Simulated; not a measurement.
# Ag3BO3Br6Ti2, PBEsol: a self-consistent calculation at fixed positions

Program: an electronic-structure code (development build), plane waves with its own PAW datasets. The cell is a stack of two films. It was generated, and needn't be a real material.

## Input

Lengths are in Å, energies in eV and positions fractional. Keys for the starting density, mixing and convergence are left out.

```yaml
crystal:
  lattice:
    - [6.094256, -0.20304, -0.08601]
    - [-2.705777, -5.567156, 0.137253]
    - [-0.137225, -0.174971, 9.784593]
  atoms:
    - { symbol: Ag, position: [0.163378, 0.167071, 0.102441] }
    - { symbol: Ag, position: [0.80568, 0.260379, 0.220951] }
    - { symbol: Ag, position: [0.256405, 0.766786, 0.236956] }
    - { symbol: B, position: [0.673776, 0.677546, 0.112999] }
    - { symbol: O, position: [0.796103, 0.552671, 0.09073] }
    - { symbol: O, position: [0.402232, 0.568383, 0.134301] }
    - { symbol: O, position: [0.817068, 0.907283, 0.055163] }
    - { symbol: Br, position: [0.67367, 0.943854, 0.804159] }
    - { symbol: Br, position: [0.355567, 0.295289, 0.813626] }
    - { symbol: Br, position: [0.02035, 0.625803, 0.801616] }
    - { symbol: Br, position: [0.678319, 0.643734, 0.460554] }
    - { symbol: Br, position: [0.034011, 0.256332, 0.496745] }
    - { symbol: Br, position: [0.33586, 0.935585, 0.48216] }
    - { symbol: Ti, position: [0.336672, 0.617481, 0.633341], spin: -1.0 }
    - { symbol: Ti, position: [0.048881, 0.962774, 0.655024], spin: 1.0 }
kpoints:
  mp_grid: { grid: [3, 3, 2], shift: [0.0, 0.5, 0.0] }
magnetization:
  spin_polarized: true
scf:
  occupations: { method: fermi_dirac, width: 0.0898 }
hamiltonian:
  pseudopotentials: { kind: paw }
  xc: pbesol
basis:
  ecutwfc: 420
```

## Result

- Free energy: -45772.1821 eV per cell, -3051.4788 eV per atom (its zero depends on the PAW datasets)
- Energy extrapolated to zero smearing: -45772.0936 eV per cell
- Valence electrons: 144
- k-points at the start of the run: 10
- Spin: collinear
- Total spin moment of the cell: about -2.1 μB

Electrons near each atom are the smooth valence density's integral over a sphere (radii in Å: Ag 1.40, B 1.15, O 0.95, Br 1.40, Ti 1.40). The spheres may overlap, only waves up to 11 Å⁻¹ are summed, and the values aren't ionic charges. The spin moments are the program's own, from other spheres that don't overlap.

| Atom | Electrons | Spin moment, μB |
|---|---|---|
| Ag 1 | 17.91 | 0.00 |
| Ag 2 | 17.86 | 0.00 |
| Ag 3 | 17.96 | 0.00 |
| B 4 | 4.89 | 0.00 |
| O 5 | 5.80 | 0.01 |
| O 6 | 5.64 | 0.00 |
| O 7 | 5.67 | 0.02 |
| Br 8 | 6.02 | 0.02 |
| Br 9 | 6.05 | 0.01 |
| Br 10 | 6.10 | 0.01 |
| Br 11 | 6.03 | 0.01 |
| Br 12 | 6.17 | 0.00 |
| Br 13 | 6.21 | 0.01 |
| Ti 14 | 10.79 | -0.84 |
| Ti 15 | 10.89 | -0.74 |

Long-wave Fourier components of the smooth valence density, as its integral over the cell times exp(-iG·r), in electrons:

| h k l | d, Å | Re | Im |
|---|---|---|---|
| 0 0 1 | 9.777 | 9.66 | -24.9 |
| 0 1 0 | 5.651 | 5.70 | 5.33 |
| 1 0 0 | 5.570 | 15.9 | -18.5 |
| 1 -1 0 | 5.149 | 2.45 | 11.7 |
| 0 1 1 | 4.972 | -9.07 | -9.39 |
| 0 0 2 | 4.888 | -21.8 | -44.6 |
| 1 0 -1 | 4.861 | 1.96 | 9.68 |
| 1 0 1 | 4.818 | 7.90 | 3.33 |
| 0 1 -1 | 4.818 | 9.74 | -14.5 |
| 1 -1 -1 | 4.638 | 9.96 | -22.6 |
| 1 -1 1 | 4.478 | 13.4 | 18.3 |
| 0 1 2 | 3.765 | -0.28 | -4.90 |
| 1 0 -2 | 3.693 | 11.9 | 16.1 |
| 1 0 2 | 3.655 | -14.9 | -6.51 |

This state isn't known to be the ground state.
